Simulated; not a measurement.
# Sr2Cl2F2, a composed functional: a self-consistent calculation at fixed positions

Program: an electronic-structure code (development build), plane waves with its own PAW datasets. The cell is a known structure type with other elements put in, at an estimated volume. It was generated, and needn't be a real material.

## Input

Lengths are in Å, energies in eV and positions fractional. Keys for the starting density, mixing and convergence are left out.

```yaml
crystal:
  lattice:
    - [4.016054, 0.0, 0.0]
    - [0.0, 4.016054, 0.0]
    - [0.0, 0.0, 7.031705]
  atoms:
    - { symbol: Sr, position: [0.25, 0.25, 0.1962] }
    - { symbol: Sr, position: [0.75, 0.75, 0.8038] }
    - { symbol: Cl, position: [0.25, 0.25, 0.6432] }
    - { symbol: Cl, position: [0.75, 0.75, 0.3568] }
    - { symbol: F, position: [0.75, 0.25, 0.0] }
    - { symbol: F, position: [0.25, 0.75, 0.0] }
kpoints:
  mp_grid: { grid: [5, 5, 3], shift: [0.0, 0.0, 0.0] }
magnetization:
  spin_polarized: false
scf:
  occupations: { method: fermi_dirac }
  lower_state_search: "off"
hamiltonian:
  pseudopotentials: { kind: paw }
  xc: { exchange: r2scan, correlation: pbesol }
basis:
  ecutwfc: 500
```

## Result

- Free energy: -10935.5401 eV per cell, -1822.5900 eV per atom (its zero depends on the PAW datasets)
- Energy extrapolated to zero smearing: -10935.5401 eV per cell
- Valence electrons: 48
- k-points at the start of the run: 12
- Spin: not polarised

Electrons near each atom are the smooth valence density's integral over a sphere (radii in Å: Sr 1.40, Cl 1.28, F 0.96). The spheres may overlap, only waves up to 11 Å⁻¹ are summed, and the values aren't ionic charges.

| Atom | Electrons |
|---|---|
| Sr 1 | 8.04 |
| Sr 2 | 8.04 |
| Cl 3 | 6.30 |
| Cl 4 | 6.30 |
| F 5 | 6.80 |
| F 6 | 6.80 |

Long-wave Fourier components of the smooth valence density, as its integral over the cell times exp(-iG·r), in electrons:

| h k l | d, Å | Re | Im |
|---|---|---|---|
| 0 0 1 | 7.032 | 11.3 | 0.00 |
| 0 0 2 | 3.516 | 1.42 | 0.00 |
| 0 1 1 | 3.487 | -3.53 | 0.00 |
| 0 1 -1 | 3.487 | 3.53 | 0.00 |
| 1 0 1 | 3.487 | -3.53 | 0.00 |
| 1 0 -1 | 3.487 | 3.53 | 0.00 |
| 1 1 0 | 2.840 | -4.47 | 0.00 |
| 1 -1 0 | 2.840 | 4.47 | 0.00 |
| 0 1 2 | 2.645 | -10.6 | 0.00 |
| 0 1 -2 | 2.645 | 10.6 | 0.00 |
| 1 0 2 | 2.645 | -10.6 | 0.00 |
| 1 0 -2 | 2.645 | 10.6 | 0.00 |
| 1 1 1 | 2.633 | 11.3 | 0.00 |
| 1 1 -1 | 2.633 | 11.3 | 0.00 |

This state isn't known to be the ground state.
